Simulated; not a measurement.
# Cs2FeF6Na, r2SCAN: a self-consistent calculation at fixed positions

Program: an electronic-structure code (development build), plane waves with its own PAW datasets. The cell is a slab in vacuum. It was generated, and needn't be a real material.

## Input

Lengths are in Å, energies in eV and positions fractional. Keys for the starting density, mixing and convergence are left out.

```yaml
crystal:
  lattice:
    - [6.164283, 0.0, 0.0]
    - [3.233046, -5.410184, 0.0]
    - [0.0, 0.0, 21.08986939]
  atoms:
    - { symbol: Cs, position: [0.292345, 0.294193, 0.41552507] }
    - { symbol: Cs, position: [0.988992, 0.946481, 0.52306843] }
    - { symbol: Fe, position: [0.341382, 0.28138, 0.59696289], spin: 4.0 }
    - { symbol: F, position: [0.469489, 0.422457, 0.53930367] }
    - { symbol: F, position: [0.280222, 0.796681, 0.40576241] }
    - { symbol: F, position: [0.806142, 0.816444, 0.4061512] }
    - { symbol: F, position: [0.017156, 0.448586, 0.5389773] }
    - { symbol: F, position: [0.808882, 0.261659, 0.40303711] }
    - { symbol: F, position: [0.452237, 0.982933, 0.54084981] }
    - { symbol: Na, position: [0.624269, 0.659455, 0.4741792] }
kpoints:
  mp_grid: { grid: [4, 4, 1], shift: [0.0, 0.0, 0.0] }
magnetization:
  spin_polarized: true
scf:
  occupations: { method: fermi_dirac, width: 0.026 }
hamiltonian:
  pseudopotentials: { kind: paw }
  xc: r2scan
efield:
  axis: 3
  dipole_correction: true
  amplitude: 0.08
basis:
  ecutwfc: 500
```

## Result

- Free energy: -22207.4781 eV per cell, -2220.7478 eV per atom (its zero depends on the PAW datasets)
- Energy extrapolated to zero smearing: -22207.4734 eV per cell
- Valence electrons: 85
- k-points at the start of the run: 10
- Spin: collinear
- Total spin moment of the cell: about 3.0 μB

Electrons near each atom are the smooth valence density's integral over a sphere (radii in Å: Cs 1.40, Fe 1.40, F 0.96, Na 1.40). The spheres may overlap, only waves up to 11 Å⁻¹ are summed, and the values aren't ionic charges. The spin moments are the program's own, from other spheres that don't overlap.

| Atom | Electrons | Spin moment, μB |
|---|---|---|
| Cs 1 | 6.69 | 0.00 |
| Cs 2 | 6.68 | 0.00 |
| Fe 3 | 15.11 | 3.30 |
| F 4 | 6.70 | 0.12 |
| F 5 | 6.57 | -0.32 |
| F 6 | 6.57 | -0.33 |
| F 7 | 6.68 | 0.08 |
| F 8 | 6.52 | -0.43 |
| F 9 | 6.70 | 0.08 |
| Na 10 | 8.29 | 0.00 |

Long-wave Fourier components of the smooth valence density, as the integral over the cell of the density times exp(-iG·r), in electrons:

| h k l | d, Å | Re | Im |
|---|---|---|---|
| 0 0 1 | 21.090 | -75.6 | -2.43 |
| 0 0 2 | 10.545 | 51.1 | 2.76 |
| 0 0 3 | 7.030 | -20.5 | 0.10 |
| 1 1 0 | 5.420 | -11.5 | 6.34 |
| 0 1 0 | 5.410 | -4.27 | -9.41 |
| 1 0 0 | 5.292 | -11.4 | -9.45 |
| 0 0 4 | 5.272 | -6.06 | -5.66 |
| 1 1 1 | 5.249 | 3.80 | -12.3 |
| 1 1 -1 | 5.249 | 16.3 | 3.51 |
| 0 1 1 | 5.240 | 14.0 | 4.17 |
| 0 1 -1 | 5.240 | -5.68 | 9.82 |
| 1 0 1 | 5.132 | 19.0 | 2.22 |
| 1 0 -1 | 5.132 | 1.40 | 12.8 |
| 1 1 2 | 4.820 | 4.19 | 12.4 |

This state isn't known to be the ground state.
